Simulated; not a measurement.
# SbTe2I2, PBE: a self-consistent calculation at fixed positions

Program: an electronic-structure code (development build), plane waves with its own PAW datasets. The cell is a crystal's, with a point defect. It was generated, and needn't be a real material.

## Input

Lengths are in Å, energies in eV and positions fractional. Keys for the starting density, mixing and convergence are left out.

```yaml
crystal:
  lattice:
    - [7.799573, -0.005668, -0.008383]
    - [0.412707, 6.106623, 4.04178]
    - [-1.217483, -1.047727, 4.056798]
  atoms:
    - { symbol: Sb, position: [0.756094, 0.494038, 0.51923] }
    - { symbol: Te, position: [0.081461, 0.291276, 0.845338] }
    - { symbol: Te, position: [0.886751, 0.680706, 0.115021] }
    - { symbol: I, position: [0.593462, 0.246688, 0.103766] }
    - { symbol: I, position: [0.383589, 0.774615, 0.885693] }
kpoints:
  mp_grid: { grid: [3, 3, 5], shift: [0.5, 0.5, 0.0] }
magnetization:
  spin_polarized: false
scf:
  occupations: { method: fermi_dirac }
  lower_state_search: "off"
hamiltonian:
  pseudopotentials: { kind: paw }
  xc: pbe
basis:
  ecutwfc: 420
```

## Result

- Free energy: -35467.9618 eV per cell, -7093.5924 eV per atom (its zero depends on the PAW datasets)
- Energy extrapolated to zero smearing: -35467.8546 eV per cell
- Valence electrons: 81
- k-points at the start of the run: 23
- Spin: not polarised

Electrons near each atom are the smooth valence density's integral over a sphere (radii in Å: Sb 1.40, Te 1.40, I 1.40). The spheres may overlap, only waves up to 11 Å⁻¹ are summed, and the values aren't ionic charges.

| Atom | Electrons |
|---|---|
| Sb 1 | 13.22 |
| Te 2 | 13.96 |
| Te 3 | 14.14 |
| I 4 | 15.02 |
| I 5 | 14.97 |

Long-wave Fourier components of the smooth valence density, as its integral over the cell times exp(-iG·r), in electrons:

| h k l | d, Å | Re | Im |
|---|---|---|---|
| 1 0 0 | 7.402 | -0.42 | 13.9 |
| 0 1 0 | 6.924 | -20.1 | -1.49 |
| 1 1 0 | 5.486 | -5.84 | -16.4 |
| 1 -1 0 | 4.715 | -12.6 | -14.0 |
| 1 0 -1 | 4.055 | -21.5 | -11.8 |
| 0 1 1 | 4.053 | 7.50 | 1.90 |
| 0 0 1 | 3.961 | 23.4 | 3.78 |
| 1 -1 -1 | 3.959 | 18.3 | 8.20 |
| 2 0 0 | 3.701 | 2.96 | 3.23 |
| 2 1 0 | 3.490 | -31.6 | -8.05 |
| 0 2 0 | 3.462 | -27.9 | 0.89 |
| 1 2 0 | 3.335 | 14.1 | 6.90 |
| 2 0 -1 | 3.255 | 17.0 | 1.58 |
| 1 1 1 | 3.254 | 19.6 | 9.43 |

This state isn't known to be the ground state.
